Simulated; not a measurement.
# N2As2Cd6, a composed functional: a self-consistent calculation at fixed positions

Program: an electronic-structure code (development build), plane waves with its own PAW datasets. The cell is a known structure type with other elements put in, at an estimated volume. It was generated, and needn't be a real material.

## Input

Lengths are in Å, energies in eV and positions fractional. Keys for the starting density, mixing and convergence are left out.

```yaml
crystal:
  lattice:
    - [0.0, 6.283699, 0.0]
    - [6.283699, 0.0, 0.0]
    - [3.141849, 3.141849, -4.728014]
  atoms:
    - { symbol: "N", position: [0.0, 0.0, 0.0] }
    - { symbol: "N", position: [0.5, 0.5, 0.0] }
    - { symbol: As, position: [0.75, 0.25, 0.5] }
    - { symbol: As, position: [0.25, 0.75, 0.5] }
    - { symbol: Cd, position: [0.685, 0.185, 0.0] }
    - { symbol: Cd, position: [0.185, 0.315, 0.0] }
    - { symbol: Cd, position: [0.315, 0.815, 0.0] }
    - { symbol: Cd, position: [0.815, 0.685, 0.0] }
    - { symbol: Cd, position: [0.25, 0.25, 0.5] }
    - { symbol: Cd, position: [0.75, 0.75, 0.5] }
kpoints:
  mp_grid: { grid: [2, 2, 3], shift: [0, 0, 0] }
magnetization:
  spin_polarized: false
scf:
  occupations: { method: gaussian, width: 0.0562 }
hamiltonian:
  pseudopotentials: { kind: paw }
  xc: { preset: r2scan0, exx: 0.053 }
basis:
  ecutwfc: 500
```

## Result

The hybrid ran on the mesh above. Its free energy and density were then corrected to a 4×4×4 mesh, by adding the change that an r2SCAN run showed between the two meshes.

- Free energy: -60104.8759 eV per cell, -6010.4876 eV per atom (its zero depends on the PAW datasets)
- Valence electrons: 160
- k-points at the start of the run: 6
- Spin: not polarised

Electrons near each atom are the smooth valence density's integral over a sphere (radii in Å: N 1.02, As 1.40, Cd 1.40). The spheres may overlap, only waves up to 11 Å⁻¹ are summed, and the values aren't ionic charges.

| Atom | Electrons |
|---|---|
| N 1 | 4.75 |
| N 2 | 4.75 |
| As 3 | 14.03 |
| As 4 | 14.03 |
| Cd 5 | 18.72 |
| Cd 6 | 18.72 |
| Cd 7 | 18.72 |
| Cd 8 | 18.72 |
| Cd 9 | 18.62 |
| Cd 10 | 18.62 |

Long-wave Fourier components of the smooth valence density, as its integral over the cell times exp(-iG·r), in electrons:

| h k l | d, Å | Re | Im |
|---|---|---|---|
| 0 0 1 | 4.728 | 16.8 | 0.00 |
| 1 1 1 | 4.443 | 6.28 | 0.00 |
| 1 -1 0 | 4.443 | 6.27 | 0.00 |
| 1 1 2 | 3.238 | -8.51 | 0.00 |
| 1 -1 1 | 3.238 | -8.50 | 0.00 |
| 1 -1 -1 | 3.238 | -8.50 | 0.00 |
| 1 1 0 | 3.238 | -8.52 | 0.00 |
| 0 2 1 | 3.142 | 17.8 | 0.00 |
| 2 0 1 | 3.142 | 17.8 | 0.00 |
| 1 2 2 | 2.694 | 33.4 | 0.00 |
| 2 1 2 | 2.694 | -33.4 | 0.00 |
| 1 2 1 | 2.694 | 33.4 | 0.00 |
| 1 -2 0 | 2.694 | -33.4 | 0.00 |
| 1 -2 -1 | 2.694 | -33.4 | 0.00 |

This state isn't known to be the ground state.
